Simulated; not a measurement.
# Li2N2O6Ag4Lu, a composed functional: a self-consistent calculation at fixed positions

Program: an electronic-structure code (development build), plane waves with its own PAW datasets. The cell is a stack of two films. It was generated, and needn't be a real material.

## Input

Lengths are in Å, energies in eV and positions fractional. Keys for the starting density, mixing and convergence are left out.

```yaml
crystal:
  lattice:
    - [4.928571, 0.060316, -0.090672]
    - [-1.648567, -4.84264, -0.000541]
    - [-0.171585, 0.060762, 9.589103]
  atoms:
    - { symbol: Li, position: [0.56362, 0.767804, 0.063027] }
    - { symbol: Li, position: [0.212835, 0.030239, 0.283149] }
    - { symbol: "N", position: [0.538558, 0.703674, 0.406442] }
    - { symbol: "N", position: [0.896075, 0.410027, 0.176982] }
    - { symbol: O, position: [0.588975, 0.200113, 0.391223] }
    - { symbol: O, position: [0.041641, 0.726282, 0.402716] }
    - { symbol: O, position: [0.07033, 0.244003, 0.402499] }
    - { symbol: O, position: [0.875076, 0.936493, 0.137938] }
    - { symbol: O, position: [0.426448, 0.447295, 0.176529] }
    - { symbol: O, position: [0.324354, 0.868661, 0.175994] }
    - { symbol: Ag, position: [0.828203, 0.199789, 0.721214] }
    - { symbol: Ag, position: [0.07549, 0.706006, 0.629757] }
    - { symbol: Ag, position: [0.594925, 0.585277, 0.818071] }
    - { symbol: Ag, position: [0.291123, 0.016888, 0.908806] }
    - { symbol: Lu, position: [0.372204, 0.256162, 0.560666] }
kpoints:
  mp_grid: { grid: [4, 4, 2], shift: [0.5, 0.0, 0.0] }
magnetization:
  spin_polarized: false
scf:
  occupations: { method: fermi_dirac }
  lower_state_search: "off"
hamiltonian:
  pseudopotentials: { kind: paw }
  xc: { exchange: r2scan, correlation: pbe }
basis:
  ecutwfc: 500
```

## Result

- Free energy: -49715.1466 eV per cell, -3314.3431 eV per atom (its zero depends on the PAW datasets)
- Energy extrapolated to zero smearing: -49714.9423 eV per cell
- Valence electrons: 153
- k-points at the start of the run: 16
- Spin: not polarised

Electrons near each atom are the smooth valence density's integral over a sphere (radii in Å: Li 1.40, N 1.02, O 0.95, Ag 1.40, Lu 1.40). The spheres may overlap, only waves up to 11 Å⁻¹ are summed, and the values aren't ionic charges.

| Atom | Electrons |
|---|---|
| Li 1 | 4.71 |
| Li 2 | 5.29 |
| N 3 | 4.03 |
| N 4 | 3.90 |
| O 5 | 5.41 |
| O 6 | 5.31 |
| O 7 | 5.42 |
| O 8 | 5.34 |
| O 9 | 5.23 |
| O 10 | 5.37 |
| Ag 11 | 18.03 |
| Ag 12 | 18.05 |
| Ag 13 | 17.95 |
| Ag 14 | 17.80 |
| Lu 15 | 23.17 |

Long-wave Fourier components of the smooth valence density, as its integral over the cell times exp(-iG·r), in electrons:

| h k l | d, Å | Re | Im |
|---|---|---|---|
| 0 0 1 | 9.584 | -20.0 | 29.9 |
| 0 1 0 | 4.822 | 4.48 | -11.6 |
| 0 0 2 | 4.792 | -8.83 | -8.09 |
| 1 0 0 | 4.644 | -10.3 | -16.6 |
| 0 1 -1 | 4.330 | 5.26 | 21.7 |
| 0 1 1 | 4.285 | 16.9 | 13.1 |
| 1 0 -1 | 4.244 | -3.38 | 10.1 |
| 1 0 1 | 4.117 | -13.9 | 6.83 |
| 1 -1 0 | 4.098 | 7.83 | -28.3 |
| 1 -1 -1 | 3.799 | -7.72 | 7.96 |
| 1 -1 1 | 3.737 | 12.1 | 7.71 |
| 0 1 -2 | 3.421 | 12.0 | -11.4 |
| 1 0 -2 | 3.401 | -5.44 | -11.9 |
| 0 1 2 | 3.377 | 5.76 | 0.51 |

This state isn't known to be the ground state.
